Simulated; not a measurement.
# TaB2, r2SCAN: a self-consistent calculation at fixed positions

Program: an electronic-structure code (development build), plane waves with its own PAW datasets. The cell matches entry 1510840 of the Crystallography Open Database, at 1.026 times its volume per atom.

## Input

Lengths are in Å, energies in eV and positions fractional. Keys for the starting density, mixing and convergence are left out.

```yaml
crystal:
  lattice:
    - [3.12383202, 0.0, 0.0]
    - [-1.56191601, 2.70531721, 0.0]
    - [0.0, 0.0, 3.252941]
  atoms:
    - { symbol: Ta, position: [0.0, 0.0, 0.0] }
    - { symbol: B, position: [0.3333, 0.6667, 0.5] }
    - { symbol: B, position: [0.6666, 0.3333, 0.5] }
kpoints:
  mp_grid: { grid: [7, 7, 6], shift: [0.0, 0.0, 0.5] }
magnetization:
  spin_polarized: false
scf:
  occupations: { method: fermi_dirac, width: 0.0897 }
  lower_state_search: "off"
hamiltonian:
  pseudopotentials: { kind: paw }
  xc: r2scan
basis:
  ecutwfc: 500
```

## Result

- Free energy: -10259.4740 eV per cell, -3419.8247 eV per atom (its zero depends on the PAW datasets)
- Energy extrapolated to zero smearing: -10259.4598 eV per cell
- Valence electrons: 19
- k-points at the start of the run: 48
- Spin: not polarised

Electrons near each atom are the smooth valence density's integral over a sphere (radii in Å: Ta 1.40, B 1.15). The spheres may overlap, only waves up to 11 Å⁻¹ are summed, and the values aren't ionic charges.

| Atom | Electrons |
|---|---|
| Ta 1 | 11.62 |
| B 2 | 3.43 |
| B 3 | 3.43 |

Long-wave Fourier components of the smooth valence density, as its integral over the cell times exp(-iG·r), in electrons:

| h k l | d, Å | Re | Im |
|---|---|---|---|
| 0 0 1 | 3.253 | 4.11 | 0.00 |
| 1 0 0 | 2.705 | 4.56 | 0.00 |
| 1 -1 0 | 2.705 | 4.56 | 0.00 |
| 0 1 0 | 2.705 | 4.56 | 0.00 |
| 1 0 1 | 2.080 | 4.33 | 0.00 |
| 1 0 -1 | 2.080 | 4.33 | 0.00 |
| 1 -1 1 | 2.080 | 4.33 | 0.00 |
| 1 -1 -1 | 2.080 | 4.33 | 0.00 |
| 0 1 1 | 2.080 | 4.33 | 0.00 |
| 0 1 -1 | 2.080 | 4.33 | 0.00 |
| 0 0 2 | 1.627 | 2.34 | 0.00 |
| 2 -1 0 | 1.562 | 1.96 | 0.00 |
| 1 1 0 | 1.562 | 1.96 | 0.00 |
| 1 -2 0 | 1.562 | 1.96 | 0.00 |

This state isn't known to be the ground state.
